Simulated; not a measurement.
# Na15Cl16, r2SCAN: a self-consistent calculation at fixed positions

Program: an electronic-structure code (development build), plane waves with its own PAW datasets. The cell is a crystal's, with a point defect. It was generated, and needn't be a real material.

## Input

Lengths are in Å, energies in eV and positions fractional. Keys for the starting density, mixing and convergence are left out.

```yaml
crystal:
  lattice:
    - [-5.69913745, 5.69913745, 5.69913745]
    - [5.69913745, -5.69913745, 5.69913745]
    - [5.69913745, 5.69913745, -5.69913745]
  atoms:
    - { symbol: Na, position: [0.0, 0.25, 0.75] }
    - { symbol: Na, position: [0.0, 0.5, 0.5] }
    - { symbol: Na, position: [0.0, 0.75, 0.25] }
    - { symbol: Na, position: [0.25, 0.0, 0.75] }
    - { symbol: Na, position: [0.25, 0.25, 0.5] }
    - { symbol: Na, position: [0.25, 0.5, 0.25] }
    - { symbol: Na, position: [0.25, 0.75, 0.0] }
    - { symbol: Na, position: [0.5, 0.0, 0.5] }
    - { symbol: Na, position: [0.5, 0.25, 0.25] }
    - { symbol: Na, position: [0.5, 0.5, 0.0] }
    - { symbol: Na, position: [0.5, 0.75, 0.75] }
    - { symbol: Na, position: [0.75, 0.0, 0.25] }
    - { symbol: Na, position: [0.75, 0.25, 0.0] }
    - { symbol: Na, position: [0.75, 0.5, 0.75] }
    - { symbol: Na, position: [0.75, 0.75, 0.5] }
    - { symbol: Cl, position: [0.5, 0.5, 0.5] }
    - { symbol: Cl, position: [0.5, 0.75, 0.25] }
    - { symbol: Cl, position: [0.5, 0.0, 0.0] }
    - { symbol: Cl, position: [0.5, 0.25, 0.75] }
    - { symbol: Cl, position: [0.75, 0.5, 0.25] }
    - { symbol: Cl, position: [0.75, 0.75, 0.0], spin: 0.1667 }
    - { symbol: Cl, position: [0.75, 0.0, 0.75], spin: 0.1667 }
    - { symbol: Cl, position: [0.75, 0.25, 0.5] }
    - { symbol: Cl, position: [0.0, 0.5, 0.0] }
    - { symbol: Cl, position: [0.0, 0.75, 0.75], spin: 0.1667 }
    - { symbol: Cl, position: [0.0, 0.0, 0.5] }
    - { symbol: Cl, position: [0.0, 0.25, 0.25], spin: 0.1667 }
    - { symbol: Cl, position: [0.25, 0.5, 0.75] }
    - { symbol: Cl, position: [0.25, 0.75, 0.5] }
    - { symbol: Cl, position: [0.25, 0.0, 0.25], spin: 0.1667 }
    - { symbol: Cl, position: [0.25, 0.25, 0.0], spin: 0.1667 }
kpoints:
  mp_grid: { grid: [3, 3, 3], shift: [0.5, 0.5, 0.5] }
magnetization:
  spin_polarized: true
scf:
  occupations: { method: fermi_dirac }
hamiltonian:
  pseudopotentials: { kind: paw }
  xc: r2scan
basis:
  ecutwfc: 500
```

## Result

- Free energy: -39727.0755 eV per cell, -1281.5186 eV per atom (its zero depends on the PAW datasets)
- Energy extrapolated to zero smearing: -39726.8847 eV per cell
- Valence electrons: 247
- k-points at the start of the run: 4
- Spin: collinear, with every site's spin moment under 0.01 μB

Electrons near each atom are the smooth valence density's integral over a sphere (radii in Å: Na 1.40, Cl 1.28). The spheres may overlap, only waves up to 11 Å⁻¹ are summed, and the values aren't ionic charges.

| Atom | Electrons |
|---|---|
| Na 1 | 8.22 |
| Na 2 | 8.23 |
| Na 3 | 8.22 |
| Na 4 | 8.22 |
| Na 5 | 8.22 |
| Na 6 | 8.22 |
| Na 7 | 8.22 |
| Na 8 | 8.23 |
| Na 9 | 8.22 |
| Na 10 | 8.23 |
| Na 11 | 8.22 |
| Na 12 | 8.22 |
| Na 13 | 8.22 |
| Na 14 | 8.22 |
| Na 15 | 8.22 |
| Cl 16 | 6.24 |
| Cl 17 | 6.24 |
| Cl 18 | 6.24 |
| Cl 19 | 6.24 |
| Cl 20 | 6.24 |
| Cl 21 | 6.19 |
| Cl 22 | 6.19 |
| Cl 23 | 6.24 |
| Cl 24 | 6.24 |
| Cl 25 | 6.19 |
| Cl 26 | 6.24 |
| Cl 27 | 6.19 |
| Cl 28 | 6.24 |
| Cl 29 | 6.24 |
| Cl 30 | 6.19 |
| Cl 31 | 6.19 |

Long-wave Fourier components of the smooth valence density, as its integral over the cell times exp(-iG·r), in electrons:

| h k l | d, Å | Re | Im |
|---|---|---|---|
| 0 0 1 | 8.060 | -8.32 | 0.00 |
| 0 1 0 | 8.060 | -8.32 | 0.00 |
| 0 1 -1 | 8.060 | -8.32 | 0.00 |
| 1 0 0 | 8.060 | -8.32 | 0.00 |
| 1 0 -1 | 8.060 | -8.32 | 0.00 |
| 1 -1 0 | 8.060 | -8.32 | 0.00 |
| 1 1 -1 | 5.699 | -7.89 | 0.00 |
| 1 -1 1 | 5.699 | -7.89 | 0.00 |
| 1 -1 -1 | 5.699 | -7.89 | 0.00 |
| 0 1 1 | 4.653 | -7.59 | 0.00 |
| 0 1 -2 | 4.653 | -7.59 | 0.00 |
| 0 2 -1 | 4.653 | -7.59 | 0.00 |
| 1 0 1 | 4.653 | -7.59 | 0.00 |
| 1 0 -2 | 4.653 | -7.59 | 0.00 |

This state isn't known to be the ground state.
